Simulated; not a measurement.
# CdMgC2O6, r2SCAN: a self-consistent calculation at fixed positions

Program: an electronic-structure code (development build), plane waves with its own PAW datasets. The cell is a slab in vacuum. It was generated, and needn't be a real material.

## Input

Lengths are in Å, energies in eV and positions fractional. Keys for the starting density, mixing and convergence are left out.

```yaml
crystal:
  lattice:
    - [4.750304, 0.0, 0.0]
    - [2.338673, -4.049055, 0.0]
    - [0.0, 0.0, 18.236092]
  atoms:
    - { symbol: Cd, position: [0.860867, 0.874535, 0.109249] }
    - { symbol: Mg, position: [0.208397, 0.211328, 0.253947] }
    - { symbol: C, position: [0.165752, 0.226703, 0.042984] }
    - { symbol: C, position: [0.545474, 0.573525, 0.188204] }
    - { symbol: O, position: [0.711223, 0.66353, 0.063456] }
    - { symbol: O, position: [0.709361, 0.231501, 0.064222] }
    - { symbol: O, position: [0.235096, 0.674009, 0.056196] }
    - { symbol: O, position: [0.075766, 0.027748, 0.156182] }
    - { symbol: O, position: [0.057781, 0.550058, 0.157991] }
    - { symbol: O, position: [0.526788, 0.037375, 0.157477] }
kpoints:
  mp_grid: { grid: [5, 5, 1], shift: [0.0, 0.0, 0.0] }
magnetization:
  spin_polarized: false
scf:
  occupations: { method: fermi_dirac }
  lower_state_search: "off"
hamiltonian:
  pseudopotentials: { kind: paw }
  xc: r2scan
basis:
  ecutwfc: 500
```

## Result

- Free energy: -14064.7944 eV per cell, -1406.4794 eV per atom (its zero depends on the PAW datasets)
- Energy extrapolated to zero smearing: -14064.6797 eV per cell
- Valence electrons: 74
- k-points at the start of the run: 13
- Spin: not polarised

Electrons near each atom are the smooth valence density's integral over a sphere (radii in Å: Cd 1.40, Mg 1.40, C 1.06, O 0.95). The spheres may overlap, only waves up to 11 Å⁻¹ are summed, and the values aren't ionic charges.

| Atom | Electrons |
|---|---|
| Cd 1 | 23.67 |
| Mg 2 | 8.72 |
| C 3 | 2.75 |
| C 4 | 2.86 |
| O 5 | 5.66 |
| O 6 | 5.71 |
| O 7 | 5.51 |
| O 8 | 5.70 |
| O 9 | 5.93 |
| O 10 | 5.86 |

Long-wave Fourier components of the smooth valence density, as its integral over the cell times exp(-iG·r), in electrons:

| h k l | d, Å | Re | Im |
|---|---|---|---|
| 0 0 1 | 18.236 | 46.8 | -48.6 |
| 0 0 2 | 9.118 | 0.55 | -50.9 |
| 0 0 3 | 6.079 | -18.4 | -26.1 |
| 0 0 4 | 4.559 | -15.8 | -10.5 |
| 1 0 0 | 4.114 | 12.9 | 4.37 |
| 1 1 0 | 4.081 | -7.45 | 11.3 |
| 0 1 0 | 4.049 | 11.5 | 5.43 |
| 1 0 1 | 4.013 | 7.81 | 0.95 |
| 1 0 -1 | 4.013 | 8.92 | 18.8 |
| 1 1 1 | 3.983 | 6.25 | 20.1 |
| 1 1 -1 | 3.983 | -5.44 | 3.47 |
| 0 1 1 | 3.953 | 7.25 | 0.66 |
| 0 1 -1 | 3.953 | 5.91 | 19.0 |
| 1 0 2 | 3.750 | 11.4 | 0.73 |

This state isn't known to be the ground state.
